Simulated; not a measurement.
# Ca2In4C4Lu2Rh2, PBE: a self-consistent calculation at fixed positions

Program: an electronic-structure code (development build), plane waves with its own PAW datasets. The cell is a stack of two films. It was generated, and needn't be a real material.

## Input

Lengths are in Å, energies in eV and positions fractional. Keys for the starting density, mixing and convergence are left out.

```yaml
crystal:
  lattice:
    - [3.74076, -0.015552, 0.001133]
    - [0.977033, -3.47438, -0.008362]
    - [0.007489, 0.061437, 24.684851]
  atoms:
    - { symbol: Ca, position: [0.45557, 0.781636, 0.373799] }
    - { symbol: Ca, position: [0.4066, 0.889308, 0.042566] }
    - { symbol: In, position: [0.102148, 0.540827, 0.245632] }
    - { symbol: In, position: [0.814221, 0.047865, 0.592265] }
    - { symbol: In, position: [0.146319, 0.517457, 0.154703] }
    - { symbol: In, position: [0.815438, 0.111683, 0.480312] }
    - { symbol: C, position: [0.673677, 0.114164, 0.295657] }
    - { symbol: C, position: [0.143602, 0.510707, 0.628683] }
    - { symbol: C, position: [0.756358, 0.125937, 0.111286] }
    - { symbol: C, position: [0.079294, 0.554668, 0.446668] }
    - { symbol: Lu, position: [0.033177, 0.369461, 0.793927] }
    - { symbol: Lu, position: [0.060056, 0.379043, 0.94298] }
    - { symbol: Rh, position: [0.601494, 0.840102, 0.720234] }
    - { symbol: Rh, position: [0.523979, 0.925372, 0.870212] }
kpoints:
  mp_grid: { grid: [5, 5, 1], shift: [0.5, 0.5, 0.0] }
magnetization:
  spin_polarized: false
scf:
  occupations: { method: fermi_dirac }
  lower_state_search: "off"
hamiltonian:
  pseudopotentials: { kind: paw }
  xc: pbe
basis:
  ecutwfc: 420
```

## Result

- Free energy: -69284.8822 eV per cell, -4948.9202 eV per atom (its zero depends on the PAW datasets)
- Energy extrapolated to zero smearing: -69284.6880 eV per cell
- Valence electrons: 172
- k-points at the start of the run: 13
- Spin: not polarised

Electrons near each atom are the smooth valence density's integral over a sphere (radii in Å: Ca 1.40, In 1.40, C 1.06, Lu 1.40, Rh 1.40). The spheres may overlap, only waves up to 11 Å⁻¹ are summed, and the values aren't ionic charges.

| Atom | Electrons |
|---|---|
| Ca 1 | 8.43 |
| Ca 2 | 8.52 |
| In 3 | 11.60 |
| In 4 | 11.45 |
| In 5 | 11.66 |
| In 6 | 11.59 |
| C 7 | 3.25 |
| C 8 | 3.23 |
| C 9 | 3.33 |
| C 10 | 3.48 |
| Lu 11 | 22.80 |
| Lu 12 | 22.81 |
| Rh 13 | 15.84 |
| Rh 14 | 16.07 |

Long-wave Fourier components of the smooth valence density, as its integral over the cell times exp(-iG·r), in electrons:

| h k l | d, Å | Re | Im |
|---|---|---|---|
| 0 0 1 | 24.685 | 20.5 | 29.0 |
| 0 0 2 | 12.342 | -10.3 | 19.9 |
| 0 0 3 | 8.228 | -17.0 | 3.82 |
| 0 0 4 | 6.171 | 5.33 | 8.37 |
| 0 0 5 | 4.937 | 3.65 | 11.1 |
| 0 0 6 | 4.114 | -17.3 | 21.2 |
| 1 0 0 | 3.597 | 24.5 | -1.34 |
| 1 0 1 | 3.560 | -5.55 | -21.0 |
| 1 0 -1 | 3.558 | 21.1 | -26.9 |
| 0 0 7 | 3.526 | -9.29 | -5.23 |
| 0 1 0 | 3.470 | -6.23 | -8.20 |
| 1 0 2 | 3.455 | 7.66 | 4.87 |
| 1 0 -2 | 3.451 | -4.41 | 3.30 |
| 0 1 -1 | 3.439 | -28.6 | -17.6 |

This state isn't known to be the ground state.
